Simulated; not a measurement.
# GeSe6AgP2, r2SCAN: a self-consistent calculation at fixed positions

Program: an electronic-structure code (development build), plane waves with its own PAW datasets. The cell is a known structure type with other elements put in, at an estimated volume. It was generated, and needn't be a real material.

## Input

Lengths are in Å, energies in eV and positions fractional. Keys for the starting density, mixing and convergence are left out.

```yaml
crystal:
  lattice:
    - [6.482101, 0.0, 0.0]
    - [3.241051, -5.633587, 0.0]
    - [2.065635, 0.0, -6.833101]
  atoms:
    - { symbol: Ge, position: [0.327, 0.346, 0.0] }
    - { symbol: Se, position: [0.3872, 0.6594, 0.7402] }
    - { symbol: Se, position: [0.9534, 0.6594, 0.2598] }
    - { symbol: Ag, position: [0.668, 0.664, 0.0] }
    - { symbol: Se, position: [0.7231, 0.0476, 0.7484] }
    - { symbol: Se, position: [0.2293, 0.0476, 0.2516] }
    - { symbol: P, position: [0.0511, 0.0, 0.8354] }
    - { symbol: P, position: [0.9489, 0.0, 0.1646] }
    - { symbol: Se, position: [0.5641, 0.3214, 0.2547] }
    - { symbol: Se, position: [0.1145, 0.3214, 0.7453] }
kpoints:
  mp_grid: { grid: [4, 3, 3], shift: [0.0, 0.0, 0.0] }
magnetization:
  spin_polarized: false
scf:
  occupations: { method: gaussian, width: 0.0532 }
  lower_state_search: "off"
hamiltonian:
  pseudopotentials: { kind: paw }
  xc: r2scan
basis:
  ecutwfc: 500
```

## Result

- Free energy: -46295.2441 eV per cell, -4629.5244 eV per atom (its zero depends on the PAW datasets)
- Energy extrapolated to zero smearing: -46295.2377 eV per cell
- Valence electrons: 139
- k-points at the start of the run: 19
- Spin: not polarised

Electrons near each atom are the smooth valence density's integral over a sphere (radii in Å: Ge 1.40, Se 1.40, Ag 1.40, P 1.39). The spheres may overlap, only waves up to 11 Å⁻¹ are summed, and the values aren't ionic charges.

| Atom | Electrons |
|---|---|
| Ge 1 | 12.80 |
| Se 2 | 15.06 |
| Se 3 | 15.06 |
| Ag 4 | 17.87 |
| Se 5 | 15.03 |
| Se 6 | 15.03 |
| P 7 | 4.90 |
| P 8 | 4.90 |
| Se 9 | 15.01 |
| Se 10 | 15.01 |

Long-wave Fourier components of the smooth valence density, as its integral over the cell times exp(-iG·r), in electrons:

| h k l | d, Å | Re | Im |
|---|---|---|---|
| 0 0 1 | 6.833 | 31.2 | 0.00 |
| 0 1 0 | 5.634 | -8.84 | -5.69 |
| 1 0 0 | 5.435 | -7.28 | -5.16 |
| 1 1 0 | 5.435 | -7.28 | 5.16 |
| 1 0 1 | 4.902 | -8.46 | -0.59 |
| 1 1 1 | 4.902 | -8.46 | 0.59 |
| 0 1 1 | 4.347 | -10.5 | 3.33 |
| 0 1 -1 | 4.347 | -10.5 | 3.33 |
| 1 0 -1 | 3.809 | -11.3 | 7.71 |
| 1 1 -1 | 3.809 | -11.3 | -7.71 |
| 0 0 2 | 3.417 | -47.9 | 0.00 |
| 1 0 2 | 3.293 | -13.5 | 11.4 |
| 1 1 2 | 3.293 | -13.5 | -11.4 |
| 1 -1 0 | 3.213 | 25.2 | 0.58 |

This state isn't known to be the ground state.
